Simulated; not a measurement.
# Cu4Sb2O4, PBEsol: a self-consistent calculation at fixed positions

Program: an electronic-structure code (development build), plane waves with its own PAW datasets. The cell is a known structure type with other elements put in, then strained and with its atoms displaced. It was generated, and needn't be a real material.

## Input

Lengths are in Å, energies in eV and positions fractional. Keys for the starting density, mixing and convergence are left out.

```yaml
crystal:
  lattice:
    - [4.053511, 4.037175, 0.013155]
    - [4.103623, -4.086883, -0.033915]
    - [4.051697, -0.049754, -4.335912]
  atoms:
    - { symbol: Cu, position: [0.01625, 0.990434, 0.033026] }
    - { symbol: Cu, position: [0.028346, 0.019084, 0.509985] }
    - { symbol: Sb, position: [0.357313, 0.661614, 0.73244] }
    - { symbol: Sb, position: [0.609875, 0.377962, 0.236821] }
    - { symbol: O, position: [0.375251, 0.9651, 0.767506] }
    - { symbol: O, position: [0.065374, 0.63045, 0.651108] }
    - { symbol: O, position: [0.654556, 0.988542, 0.230101] }
    - { symbol: O, position: [0.986754, 0.349946, 0.313531] }
    - { symbol: Cu, position: [0.52007, 0.024238, 0.990774] }
    - { symbol: Cu, position: [0.023715, 0.45317, 0.492222] }
kpoints:
  mp_grid: { grid: [4, 4, 4], shift: [0.5, 0.5, 0.0] }
magnetization:
  spin_polarized: false
scf:
  occupations: { method: fermi_dirac }
  lower_state_search: "off"
hamiltonian:
  pseudopotentials: { kind: paw }
  xc: pbesol
basis:
  ecutwfc: 420
```

## Result

- Free energy: -41406.9147 eV per cell, -4140.6915 eV per atom (its zero depends on the PAW datasets)
- Energy extrapolated to zero smearing: -41406.8461 eV per cell
- Valence electrons: 130
- k-points at the start of the run: 32
- Spin: not polarised

Electrons near each atom are the smooth valence density's integral over a sphere (radii in Å: Cu 1.40, Sb 1.40, O 0.95). The spheres may overlap, only waves up to 11 Å⁻¹ are summed, and the values aren't ionic charges.

| Atom | Electrons |
|---|---|
| Cu 1 | 18.81 |
| Cu 2 | 18.95 |
| Sb 3 | 13.42 |
| Sb 4 | 12.87 |
| O 5 | 5.73 |
| O 6 | 5.72 |
| O 7 | 5.70 |
| O 8 | 5.93 |
| Cu 9 | 18.72 |
| Cu 10 | 20.30 |

Long-wave Fourier components of the smooth valence density, as its integral over the cell times exp(-iG·r), in electrons:

| h k l | d, Å | Re | Im |
|---|---|---|---|
| 0 1 1 | 4.825 | 11.5 | 4.61 |
| 0 1 0 | 4.800 | 23.2 | -5.60 |
| 1 0 0 | 4.795 | 20.4 | -7.80 |
| 1 0 1 | 4.748 | -12.9 | 4.60 |
| 0 0 1 | 4.325 | -4.41 | -2.86 |
| 1 1 1 | 4.078 | 4.03 | 8.96 |
| 1 -1 0 | 4.062 | -15.7 | 5.87 |
| 1 -1 -1 | 2.978 | 7.78 | -1.48 |
| 1 1 0 | 2.973 | 8.67 | -3.24 |
| 1 1 2 | 2.962 | -4.01 | -14.9 |
| 1 -1 1 | 2.944 | -5.07 | -17.8 |
| 0 2 1 | 2.896 | 27.3 | -9.55 |
| 2 0 1 | 2.860 | -24.3 | -2.56 |
| 0 1 2 | 2.587 | 36.6 | -12.0 |

This state isn't known to be the ground state.
